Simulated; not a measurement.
# IAl, r2SCAN: a self-consistent calculation at fixed positions

Program: an electronic-structure code (development build), plane waves with its own PAW datasets. The cell is a known structure type with other elements put in, then strained and with its atoms displaced. It was generated, and needn't be a real material.

## Input

Lengths are in Å, energies in eV and positions fractional. Keys for the starting density, mixing and convergence are left out.

```yaml
crystal:
  lattice:
    - [-0.033883, 2.885634, 2.940331]
    - [2.9923, -0.019072, 2.92552]
    - [3.065932, 2.944456, -0.092704]
  atoms:
    - { symbol: I, position: [0.927213, 0.904133, 0.160562] }
    - { symbol: Al, position: [0.592589, 0.522846, 0.472402] }
kpoints:
  mp_grid: { grid: [5, 5, 5], shift: [0.0, 0.0, 0.5] }
magnetization:
  spin_polarized: false
scf:
  occupations: { method: gaussian, width: 0.0133 }
  lower_state_search: "off"
hamiltonian:
  pseudopotentials: { kind: paw }
  xc: r2scan
basis:
  ecutwfc: 500
```

## Result

- Free energy: -8065.7117 eV per cell, -4032.8558 eV per atom (its zero depends on the PAW datasets)
- Energy extrapolated to zero smearing: -8065.7116 eV per cell
- Valence electrons: 20
- k-points at the start of the run: 63
- Spin: not polarised

Electrons near each atom are the smooth valence density's integral over a sphere (radii in Å: I 1.40, Al 1.40). The spheres may overlap, only waves up to 11 Å⁻¹ are summed, and the values aren't ionic charges.

| Atom | Electrons |
|---|---|
| I 1 | 15.32 |
| Al 2 | 2.43 |

Long-wave Fourier components of the smooth valence density, as the integral over the cell of the density times exp(-iG·r), in electrons:

| h k l | d, Å | Re | Im |
|---|---|---|---|
| 0 0 1 | 3.530 | 5.21 | -9.73 |
| 1 0 0 | 3.437 | 9.34 | 5.36 |
| 0 1 0 | 3.418 | 8.38 | 6.42 |
| 1 1 1 | 3.387 | 10.4 | 1.00 |
| 0 1 1 | 3.044 | 10.0 | -4.08 |
| 1 1 0 | 2.977 | 5.22 | 8.60 |
| 1 0 1 | 2.924 | 8.89 | -5.42 |
| 1 0 -1 | 2.167 | 0.66 | 7.18 |
| 1 1 2 | 2.122 | 4.02 | -5.74 |
| 0 1 -1 | 2.114 | -0.41 | 6.95 |
| 1 -1 0 | 2.096 | 6.80 | -0.99 |
| 1 2 1 | 2.092 | 5.33 | 4.24 |
| 2 1 1 | 2.059 | 5.78 | 3.38 |
| 0 1 2 | 1.855 | 0.98 | -5.79 |

This state isn't known to be the ground state.
